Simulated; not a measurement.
# Cu3CrSF6BaPb, PBE: a self-consistent calculation at fixed positions

Program: an electronic-structure code (development build), plane waves with its own PAW datasets. The cell is a stack of two films. It was generated, and needn't be a real material.

## Input

Lengths are in Å, energies in eV and positions fractional. Keys for the starting density, mixing and convergence are left out.

```yaml
crystal:
  lattice:
    - [4.628588, 0.003391, 0.05957]
    - [-0.306469, -4.563432, 0.039955]
    - [0.131509, -0.097198, 10.169525]
  atoms:
    - { symbol: Cu, position: [0.627826, 0.73047, 0.081309] }
    - { symbol: Cu, position: [0.716956, 0.240092, 0.200916] }
    - { symbol: Cu, position: [0.227123, 0.6253, 0.240892] }
    - { symbol: Cr, position: [0.223684, 0.233552, 0.075612] }
    - { symbol: S, position: [0.737841, 0.758299, 0.251718] }
    - { symbol: F, position: [0.890807, 0.48631, 0.466299] }
    - { symbol: F, position: [0.22124, 0.34896, 0.817541] }
    - { symbol: F, position: [0.276095, 0.02339, 0.46331] }
    - { symbol: F, position: [0.103317, 0.82793, 0.73642] }
    - { symbol: F, position: [0.664781, 0.248258, 0.72753] }
    - { symbol: F, position: [0.789578, 0.908984, 0.388247] }
    - { symbol: Ba, position: [0.508226, 0.627105, 0.592571] }
    - { symbol: Pb, position: [0.915138, 0.059144, 0.894193] }
kpoints:
  mp_grid: { grid: [4, 4, 2], shift: [0.0, 0.5, 0.5] }
magnetization:
  spin_polarized: false
scf:
  occupations: { method: fermi_dirac }
  lower_state_search: "off"
hamiltonian:
  pseudopotentials: { kind: paw }
  xc: pbe
basis:
  ecutwfc: 420
```

## Result

- Free energy: -46854.4675 eV per cell, -3604.1898 eV per atom (its zero depends on the PAW datasets)
- Energy extrapolated to zero smearing: -46854.2848 eV per cell
- Valence electrons: 143
- k-points at the start of the run: 16
- Spin: not polarised

Electrons near each atom are the smooth valence density's integral over a sphere (radii in Å: Cu 1.40, Cr 1.40, S 1.32, F 0.96, Ba 1.40, Pb 1.40). The spheres may overlap, only waves up to 11 Å⁻¹ are summed, and the values aren't ionic charges.

| Atom | Electrons |
|---|---|
| Cu 1 | 19.14 |
| Cu 2 | 18.54 |
| Cu 3 | 18.38 |
| Cr 4 | 13.08 |
| S 5 | 6.87 |
| F 6 | 6.68 |
| F 7 | 6.70 |
| F 8 | 6.61 |
| F 9 | 6.68 |
| F 10 | 6.68 |
| F 11 | 6.80 |
| Ba 12 | 7.45 |
| Pb 13 | 12.21 |

Long-wave Fourier components of the smooth valence density, as its integral over the cell times exp(-iG·r), in electrons:

| h k l | d, Å | Re | Im |
|---|---|---|---|
| 0 0 1 | 10.166 | 19.8 | -31.2 |
| 0 0 2 | 5.083 | -18.1 | -18.0 |
| 1 0 0 | 4.617 | 0.20 | 9.14 |
| 0 1 0 | 4.563 | -1.50 | 0.78 |
| 1 0 1 | 4.247 | 5.37 | 11.9 |
| 0 1 1 | 4.193 | 13.3 | 1.78 |
| 1 0 -1 | 4.161 | -10.1 | -6.26 |
| 0 1 -1 | 4.133 | -6.14 | -19.2 |
| 1 0 2 | 3.464 | 2.38 | 26.6 |
| 0 1 2 | 3.428 | 13.8 | 17.9 |
| 0 0 3 | 3.389 | -23.7 | -11.2 |
| 1 0 -2 | 3.372 | -7.72 | -21.1 |
| 0 1 -2 | 3.363 | 7.14 | -9.40 |
| 1 -1 0 | 3.362 | 3.19 | 16.6 |

This state isn't known to be the ground state.
